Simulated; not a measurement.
# CsTaC2S7, r2SCAN: a self-consistent calculation at fixed positions

Program: an electronic-structure code (development build), plane waves with its own PAW datasets. The cell is a known structure type with other elements put in, then strained and with its atoms displaced. It was generated, and needn't be a real material.

## Input

Lengths are in Å, energies in eV and positions fractional. Keys for the starting density, mixing and convergence are left out.

```yaml
crystal:
  lattice:
    - [4.250643, 4.708191, 0.030748]
    - [4.255529, -4.712586, 0.011936]
    - [0.847905, -0.013642, -6.619313]
  atoms:
    - { symbol: Cs, position: [0.886585, 0.081539, 0.010484] }
    - { symbol: Ta, position: [0.443053, 0.4811, 0.526565] }
    - { symbol: C, position: [0.92392, 0.663353, 0.592618] }
    - { symbol: C, position: [0.355463, 0.058572, 0.447494] }
    - { symbol: S, position: [0.643555, 0.628349, 0.718603] }
    - { symbol: S, position: [0.33125, 0.331645, 0.235581] }
    - { symbol: S, position: [0.877626, 0.440345, 0.351747] }
    - { symbol: S, position: [0.4852, 0.162833, 0.660654] }
    - { symbol: S, position: [0.124865, 0.557555, 0.723282] }
    - { symbol: S, position: [0.437331, 0.872771, 0.294611] }
    - { symbol: S, position: [0.953263, 0.031281, 0.48115] }
kpoints:
  mp_grid: { grid: [3, 3, 3], shift: [0.0, 0.5, 0.5] }
magnetization:
  spin_polarized: false
scf:
  occupations: { method: fermi_dirac }
  lower_state_search: "off"
hamiltonian:
  pseudopotentials: { kind: paw }
  xc: r2scan
basis:
  ecutwfc: 500
```

## Result

- Free energy: -22471.9783 eV per cell, -2042.9071 eV per atom (its zero depends on the PAW datasets)
- Energy extrapolated to zero smearing: -22471.9678 eV per cell
- Valence electrons: 72
- k-points at the start of the run: 14
- Spin: not polarised

Electrons near each atom are the smooth valence density's integral over a sphere (radii in Å: Cs 1.40, Ta 1.40, C 1.06, S 1.32). The spheres may overlap, only waves up to 11 Å⁻¹ are summed, and the values aren't ionic charges.

| Atom | Electrons |
|---|---|
| Cs 1 | 6.70 |
| Ta 2 | 11.64 |
| C 3 | 3.66 |
| C 4 | 3.73 |
| S 5 | 5.75 |
| S 6 | 5.28 |
| S 7 | 5.09 |
| S 8 | 5.64 |
| S 9 | 5.61 |
| S 10 | 5.55 |
| S 11 | 4.99 |

Long-wave Fourier components of the smooth valence density, as its integral over the cell times exp(-iG·r), in electrons:

| h k l | d, Å | Re | Im |
|---|---|---|---|
| 0 0 1 | 6.623 | -23.7 | 1.68 |
| 0 1 0 | 6.289 | -7.61 | -5.31 |
| 1 0 0 | 6.286 | -7.10 | -1.89 |
| 0 1 1 | 4.790 | 4.68 | -7.81 |
| 1 0 1 | 4.774 | 6.25 | 5.16 |
| 1 -1 0 | 4.710 | 8.58 | 0.98 |
| 1 0 -1 | 4.371 | 12.4 | 4.69 |
| 0 1 -1 | 4.361 | 14.4 | 5.35 |
| 1 1 0 | 4.221 | 2.12 | 4.39 |
| 1 -1 -1 | 3.846 | -7.35 | 4.92 |
| 1 -1 1 | 3.831 | -2.37 | 9.48 |
| 1 1 1 | 3.775 | -6.38 | -0.64 |
| 1 1 -1 | 3.378 | 5.62 | -1.91 |
| 0 0 2 | 3.312 | 2.74 | -3.91 |

This state isn't known to be the ground state.
